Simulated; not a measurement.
# S2TlCo2, r2SCANh: a self-consistent calculation at fixed positions

Program: an electronic-structure code (development build), plane waves with its own PAW datasets. The cell is strained, with displaced atoms. It was generated, and needn't be a real material.

## Input

Lengths are in Å, energies in eV and positions fractional. Keys for the starting density, mixing and convergence are left out.

```yaml
crystal:
  lattice:
    - [0.009866, 3.825035, 0.058794]
    - [3.706377, 0.009866, 0.009794]
    - [1.841162, 1.815641, -6.804582]
  atoms:
    - { symbol: S, position: [0.355584, 0.364934, 0.317725] }
    - { symbol: S, position: [0.695839, 0.670259, 0.68969] }
    - { symbol: Tl, position: [0.023554, 0.983445, 0.005251] }
    - { symbol: Co, position: [0.829641, 0.269289, 0.494651], spin: 3.0 }
    - { symbol: Co, position: [0.322337, 0.724019, 0.502772], spin: 3.0 }
kpoints:
  mp_grid: { grid: [3, 3, 2], shift: [0, 0, 0] }
magnetization:
  spin_polarized: true
scf:
  occupations: { method: fermi_dirac }
hamiltonian:
  pseudopotentials: { kind: paw }
  xc: r2scanh
basis:
  ecutwfc: 500
```

## Result

The hybrid ran on the mesh above. Its free energy and density were then corrected to a 5×5×3 mesh, by adding the change that an r2SCAN run showed between the two meshes.

- Free energy: -23531.4549 eV per cell, -4706.2910 eV per atom (its zero depends on the PAW datasets)
- Valence electrons: 59
- k-points at the start of the run: 10
- Spin: collinear
- Total spin moment of the cell: about 4.9 μB

Electrons near each atom are the smooth valence density's integral over a sphere (radii in Å: S 1.32, Tl 1.40, Co 1.39). The spheres may overlap, only waves up to 11 Å⁻¹ are summed, and the values aren't ionic charges. The spin moments are the program's own, from other spheres that don't overlap.

| Atom | Electrons | Spin moment, μB |
|---|---|---|
| S 1 | 5.75 | 0.17 |
| S 2 | 5.59 | 0.17 |
| Tl 3 | 11.14 | 0.01 |
| Co 4 | 16.95 | 2.15 |
| Co 5 | 16.97 | 2.16 |

Long-wave Fourier components of the smooth valence density, as the integral over the cell of the density times exp(-iG·r), in electrons:

| h k l | d, Å | Re | Im |
|---|---|---|---|
| 0 0 1 | 6.836 | -24.5 | -0.53 |
| 1 0 0 | 3.712 | 5.42 | -0.98 |
| 1 0 1 | 3.654 | 3.89 | -0.73 |
| 0 1 0 | 3.582 | 0.28 | 1.19 |
| 0 1 1 | 3.573 | 7.70 | 1.15 |
| 0 0 2 | 3.418 | 29.9 | 0.13 |
| 1 0 -1 | 2.974 | 10.9 | -0.91 |
| 1 0 2 | 2.887 | 10.5 | -2.05 |
| 0 1 -1 | 2.883 | 15.5 | 0.53 |
| 0 1 2 | 2.869 | 9.03 | -0.61 |
| 1 1 1 | 2.668 | -10.9 | 8.40 |
| 1 -1 0 | 2.655 | -10.4 | 9.45 |
| 1 1 0 | 2.507 | 24.1 | -9.67 |
| 1 -1 -1 | 2.489 | 23.3 | -12.1 |

This state isn't known to be the ground state. The atoms' spin moments are those before the correction to the finer mesh. A hybrid can settle in a wrong state on a partly filled d or f shell, so these values are doubtful.
